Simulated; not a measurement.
# Cl6Rb2NaTbZn, PBE: a self-consistent calculation at fixed positions

Program: an electronic-structure code (development build), plane waves with its own PAW datasets. The cell is a crystal's, with a point defect. It was generated, and needn't be a real material.

## Input

Lengths are in Å, energies in eV and positions fractional. Keys for the starting density, mixing and convergence are left out.

```yaml
crystal:
  lattice:
    - [-0.094037, 5.202895, 5.432735]
    - [5.483941, -0.122948, 5.461646]
    - [5.577062, 5.324927, -0.216069]
  atoms:
    - { symbol: Cl, position: [0.749007, 0.263178, 0.24365] }
    - { symbol: Cl, position: [0.250194, 0.754897, 0.243178] }
    - { symbol: Cl, position: [0.242973, 0.75373, 0.758391] }
    - { symbol: Cl, position: [0.746112, 0.255914, 0.75507] }
    - { symbol: Cl, position: [0.256355, 0.238524, 0.757835] }
    - { symbol: Cl, position: [0.736728, 0.755155, 0.258266] }
    - { symbol: Rb, position: [0.25348, 0.253369, 0.238087] }
    - { symbol: Rb, position: [0.743915, 0.760463, 0.75676] }
    - { symbol: Na, position: [0.511817, 0.491997, 0.49719] }
    - { symbol: Tb, position: [0.996221, 0.008702, 0.996472] }
    - { symbol: Zn, position: [0.48187, 0.172573, 0.817242] }
kpoints:
  mp_grid: { grid: [3, 3, 3], shift: [0.0, 0.5, 0.5] }
magnetization:
  spin_polarized: false
scf:
  occupations: { method: fermi_dirac }
  lower_state_search: "off"
hamiltonian:
  pseudopotentials: { kind: paw }
  xc: pbe
basis:
  ecutwfc: 420
```

## Result

- Free energy: -27769.3962 eV per cell, -2524.4906 eV per atom (its zero depends on the PAW datasets)
- Energy extrapolated to zero smearing: -27768.9096 eV per cell
- Valence electrons: 100
- k-points at the start of the run: 14
- Spin: not polarised

Electrons near each atom are the smooth valence density's integral over a sphere (radii in Å: Cl 1.28, Rb 1.40, Na 1.40, Tb 1.40, Zn 1.40). The spheres may overlap, only waves up to 11 Å⁻¹ are summed, and the values aren't ionic charges.

| Atom | Electrons |
|---|---|
| Cl 1 | 6.22 |
| Cl 2 | 6.24 |
| Cl 3 | 6.22 |
| Cl 4 | 6.34 |
| Cl 5 | 6.83 |
| Cl 6 | 6.21 |
| Rb 7 | 7.43 |
| Rb 8 | 7.45 |
| Na 9 | 8.37 |
| Tb 10 | 16.92 |
| Zn 11 | 12.47 |

Long-wave Fourier components of the smooth valence density, as its integral over the cell times exp(-iG·r), in electrons:

| h k l | d, Å | Re | Im |
|---|---|---|---|
| 0 0 1 | 6.495 | 14.8 | 9.80 |
| 0 1 0 | 6.356 | 14.0 | -10.5 |
| 1 0 0 | 6.301 | -3.52 | -0.14 |
| 1 1 1 | 6.164 | -2.86 | -1.91 |
| 0 1 1 | 5.575 | 32.3 | 1.09 |
| 1 1 0 | 5.549 | 16.0 | 7.37 |
| 1 0 1 | 5.321 | 18.4 | -10.3 |
| 1 0 -1 | 4.001 | 17.6 | 6.50 |
| 0 1 -1 | 3.930 | 16.8 | -9.77 |
| 1 2 1 | 3.868 | 16.3 | 6.44 |
| 1 -1 0 | 3.852 | 18.5 | -9.17 |
| 1 1 2 | 3.847 | 19.8 | -8.96 |
| 2 1 1 | 3.757 | 31.2 | 2.01 |
| 1 1 -1 | 3.409 | 11.1 | 7.23 |

This state isn't known to be the ground state.
